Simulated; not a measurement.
# Au6Yb3Ge6, a composed functional: a self-consistent calculation at fixed positions

Program: an electronic-structure code (development build), plane waves with its own PAW datasets. The cell is a slab in vacuum. It was generated, and needn't be a real material.

## Input

Lengths are in Å, energies in eV and positions fractional. Keys for the starting density, mixing and convergence are left out.

```yaml
crystal:
  lattice:
    - [5.861959, 0.0, 0.0]
    - [1.546244, 3.969655, 0.0]
    - [0.0, 0.0, 21.959522]
  atoms:
    - { symbol: Au, position: [0.550613, 0.729285, 0.020743] }
    - { symbol: Au, position: [0.82449, 0.594103, 0.20142] }
    - { symbol: Au, position: [0.138395, 0.424961, 0.381154] }
    - { symbol: Au, position: [0.691228, 0.140711, 0.114796] }
    - { symbol: Au, position: [0.977761, 0.032225, 0.291623] }
    - { symbol: Au, position: [0.288081, 0.843693, 0.468782] }
    - { symbol: Yb, position: [0.261234, 0.886534, 0.155986] }
    - { symbol: Yb, position: [0.55094, 0.735736, 0.330595] }
    - { symbol: Yb, position: [0.84422, 0.573849, 0.513965] }
    - { symbol: Ge, position: [0.328441, 0.311455, 0.047506] }
    - { symbol: Ge, position: [0.636405, 0.156383, 0.224779] }
    - { symbol: Ge, position: [0.904125, 0.041679, 0.398291] }
    - { symbol: Ge, position: [0.894717, 0.56503, 0.088351] }
    - { symbol: Ge, position: [0.192515, 0.403063, 0.264158] }
    - { symbol: Ge, position: [0.493385, 0.232643, 0.442762] }
kpoints:
  mp_grid: { grid: [4, 5, 1], shift: [0.5, 0.5, 0.0] }
magnetization:
  spin_polarized: false
scf:
  occupations: { method: fermi_dirac }
  lower_state_search: "off"
hamiltonian:
  pseudopotentials: { kind: paw }
  xc:
    exchange: { pbe: { weight: 1.0, kappa: 0.646, mu: 0.1893 } }
    correlation: lyp
basis:
  ecutwfc: 420
```

## Result

- Free energy: -145376.2138 eV per cell, -9691.7476 eV per atom (its zero depends on the PAW datasets)
- Energy extrapolated to zero smearing: -145376.0273 eV per cell
- Valence electrons: 270
- k-points at the start of the run: 10
- Spin: not polarised

Electrons near each atom are the smooth valence density's integral over a sphere (radii in Å: Au 1.40, Yb 1.40, Ge 1.40). The spheres may overlap, only waves up to 11 Å⁻¹ are summed, and the values aren't ionic charges.

| Atom | Electrons |
|---|---|
| Au 1 | 17.95 |
| Au 2 | 18.32 |
| Au 3 | 18.22 |
| Au 4 | 18.25 |
| Au 5 | 18.29 |
| Au 6 | 18.04 |
| Yb 7 | 22.05 |
| Yb 8 | 22.07 |
| Yb 9 | 21.95 |
| Ge 10 | 13.14 |
| Ge 11 | 13.63 |
| Ge 12 | 13.41 |
| Ge 13 | 13.40 |
| Ge 14 | 13.41 |
| Ge 15 | 13.39 |

Long-wave Fourier components of the smooth valence density, as its integral over the cell times exp(-iG·r), in electrons:

| h k l | d, Å | Re | Im |
|---|---|---|---|
| 0 0 1 | 21.959 | -18.7 | -158 |
| 0 0 2 | 10.980 | 14.4 | -4.28 |
| 0 0 3 | 7.320 | -17.2 | -41.6 |
| 0 0 4 | 5.490 | 13.2 | -7.38 |
| 1 0 0 | 5.462 | -3.02 | 12.5 |
| 1 0 1 | 5.301 | -19.0 | 1.32 |
| 1 0 -1 | 5.301 | -28.2 | 11.0 |
| 1 0 2 | 4.891 | -0.11 | 1.91 |
| 1 0 -2 | 4.891 | -36.7 | -6.70 |
| 0 0 5 | 4.392 | -14.9 | -12.1 |
| 1 0 3 | 4.378 | -28.8 | 5.25 |
| 1 0 -3 | 4.378 | -0.84 | -23.9 |
| 0 1 0 | 3.970 | -4.94 | 17.7 |
| 1 1 0 | 3.968 | -21.8 | -19.7 |

This state isn't known to be the ground state.
